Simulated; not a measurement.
# Hg2Se2P2Ni2Y, a composed functional: a self-consistent calculation at fixed positions

Program: an electronic-structure code (development build), plane waves with its own PAW datasets. The cell is a stack of two films. It was generated, and needn't be a real material.

## Input

Lengths are in Å, energies in eV and positions fractional. Keys for the starting density, mixing and convergence are left out.

```yaml
crystal:
  lattice:
    - [4.144591, -0.105052, -0.108998]
    - [2.185234, -4.565817, -0.060838]
    - [-0.284561, 0.015394, 11.061515]
  atoms:
    - { symbol: Hg, position: [0.389563, 0.673081, 0.126234] }
    - { symbol: Hg, position: [0.703982, 0.037392, 0.408121] }
    - { symbol: Se, position: [0.707309, 0.997676, 0.177793] }
    - { symbol: Se, position: [0.037848, 0.317222, 0.472538] }
    - { symbol: P, position: [0.606497, 0.557513, 0.782613] }
    - { symbol: P, position: [0.435731, 0.986402, 0.870769] }
    - { symbol: Ni, position: [0.797954, 0.183588, 0.921555] }
    - { symbol: Ni, position: [0.242223, 0.320899, 0.743286] }
    - { symbol: "Y", position: [0.974337, 0.913686, 0.643656] }
kpoints:
  mp_grid: { grid: [5, 4, 2], shift: [0.5, 0.5, 0.5] }
magnetization:
  spin_polarized: false
scf:
  occupations: { method: fermi_dirac }
  lower_state_search: "off"
hamiltonian:
  pseudopotentials: { kind: paw }
  xc:
    exchange: { pbe: { weight: 1.0, kappa: 0.548, mu: 0.1093 } }
    correlation: { pbe: { weight: 1.0, beta: 0.0501 } }
basis:
  ecutwfc: 420
```

## Result

- Free energy: -54947.3995 eV per cell, -6105.2666 eV per atom (its zero depends on the PAW datasets)
- Energy extrapolated to zero smearing: -54947.3018 eV per cell
- Valence electrons: 129
- k-points at the start of the run: 20
- Spin: not polarised

Electrons near each atom are the smooth valence density's integral over a sphere (radii in Å: Hg 1.40, Se 1.40, P 1.39, Ni 1.38, Y 1.40). The spheres may overlap, only waves up to 11 Å⁻¹ are summed, and the values aren't ionic charges.

| Atom | Electrons |
|---|---|
| Hg 1 | 18.54 |
| Hg 2 | 18.80 |
| Se 3 | 14.98 |
| Se 4 | 15.02 |
| P 5 | 4.78 |
| P 6 | 4.98 |
| Ni 7 | 17.60 |
| Ni 8 | 17.96 |
| Y 9 | 8.86 |

Long-wave Fourier components of the smooth valence density, as its integral over the cell times exp(-iG·r), in electrons:

| h k l | d, Å | Re | Im |
|---|---|---|---|
| 0 0 1 | 11.050 | 1.48 | 1.08 |
| 0 0 2 | 5.525 | -1.65 | 1.51 |
| 0 1 0 | 4.509 | 22.1 | -24.8 |
| 0 1 -1 | 4.176 | -25.8 | 23.8 |
| 0 1 1 | 4.174 | 19.1 | -2.61 |
| 1 1 0 | 3.833 | 6.79 | 19.5 |
| 1 0 0 | 3.690 | 0.67 | 14.3 |
| 0 0 3 | 3.683 | -25.0 | -25.5 |
| 1 1 -1 | 3.677 | 19.2 | 4.09 |
| 1 1 1 | 3.569 | 30.5 | -11.4 |
| 1 0 -1 | 3.550 | -36.3 | -12.8 |
| 0 1 -2 | 3.495 | -27.7 | -17.3 |
| 0 1 2 | 3.492 | 35.4 | 2.17 |
| 1 0 1 | 3.453 | -1.52 | 16.8 |

This state isn't known to be the ground state.
